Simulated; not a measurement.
# Cs2AgAuCl6, PBE: a self-consistent calculation at fixed positions

Program: an electronic-structure code (development build), plane waves with its own PAW datasets. The cell is strained, with displaced atoms. It was generated, and needn't be a real material.

## Input

Lengths are in Å, energies in eV and positions fractional. Keys for the starting density, mixing and convergence are left out.

```yaml
crystal:
  lattice:
    - [0.040532, 5.135846, 5.112184]
    - [5.213108, -0.061312, 5.214028]
    - [5.182861, 5.207443, -0.031064]
  atoms:
    - { symbol: Cs, position: [0.259567, 0.255613, 0.245567] }
    - { symbol: Cs, position: [0.795793, 0.708981, 0.752015] }
    - { symbol: Ag, position: [0.478804, 0.502689, 0.527534] }
    - { symbol: Au, position: [0.003577, 0.009916, 0.000677] }
    - { symbol: Cl, position: [0.75118, 0.231733, 0.272746] }
    - { symbol: Cl, position: [0.219078, 0.761047, 0.221708] }
    - { symbol: Cl, position: [0.207955, 0.724865, 0.768729] }
    - { symbol: Cl, position: [0.75155, 0.220798, 0.804711] }
    - { symbol: Cl, position: [0.22398, 0.260129, 0.742041] }
    - { symbol: Cl, position: [0.748655, 0.743443, 0.25798] }
kpoints:
  mp_grid: { grid: [3, 3, 3], shift: [0.5, 0.0, 0.5] }
magnetization:
  spin_polarized: false
scf:
  occupations: { method: fermi_dirac }
  lower_state_search: "off"
hamiltonian:
  pseudopotentials: { kind: paw }
  xc: pbe
basis:
  ecutwfc: 420
```

## Result

- Free energy: -38568.3654 eV per cell, -3856.8365 eV per atom (its zero depends on the PAW datasets)
- Energy extrapolated to zero smearing: -38568.3186 eV per cell
- Valence electrons: 98
- k-points at the start of the run: 14
- Spin: not polarised

Electrons near each atom are the smooth valence density's integral over a sphere (radii in Å: Cs 1.40, Ag 1.40, Au 1.40, Cl 1.28). The spheres may overlap, only waves up to 11 Å⁻¹ are summed, and the values aren't ionic charges.

| Atom | Electrons |
|---|---|
| Cs 1 | 6.69 |
| Cs 2 | 6.70 |
| Ag 3 | 17.89 |
| Au 4 | 17.86 |
| Cl 5 | 6.18 |
| Cl 6 | 6.27 |
| Cl 7 | 6.23 |
| Cl 8 | 6.25 |
| Cl 9 | 6.23 |
| Cl 10 | 6.17 |

Long-wave Fourier components of the smooth valence density, as the integral over the cell of the density times exp(-iG·r), in electrons:

| h k l | d, Å | Re | Im |
|---|---|---|---|
| 0 1 0 | 6.063 | -1.68 | -0.86 |
| 0 0 1 | 6.016 | 2.47 | 2.56 |
| 1 1 1 | 5.968 | 1.43 | -0.52 |
| 1 0 0 | 5.906 | 4.94 | -2.39 |
| 1 0 1 | 5.201 | 32.1 | 1.73 |
| 0 1 1 | 5.177 | 30.9 | -6.01 |
| 1 1 0 | 5.177 | 30.5 | 5.01 |
| 0 1 -1 | 3.717 | 27.5 | 3.61 |
| 1 2 1 | 3.686 | 27.2 | -4.48 |
| 1 1 2 | 3.673 | 27.8 | -4.15 |
| 1 -1 0 | 3.665 | 26.4 | 1.01 |
| 1 0 -1 | 3.636 | 26.1 | 1.02 |
| 2 1 1 | 3.623 | 26.6 | -2.80 |
| 1 -1 1 | 3.158 | -3.12 | 0.15 |

This state isn't known to be the ground state.
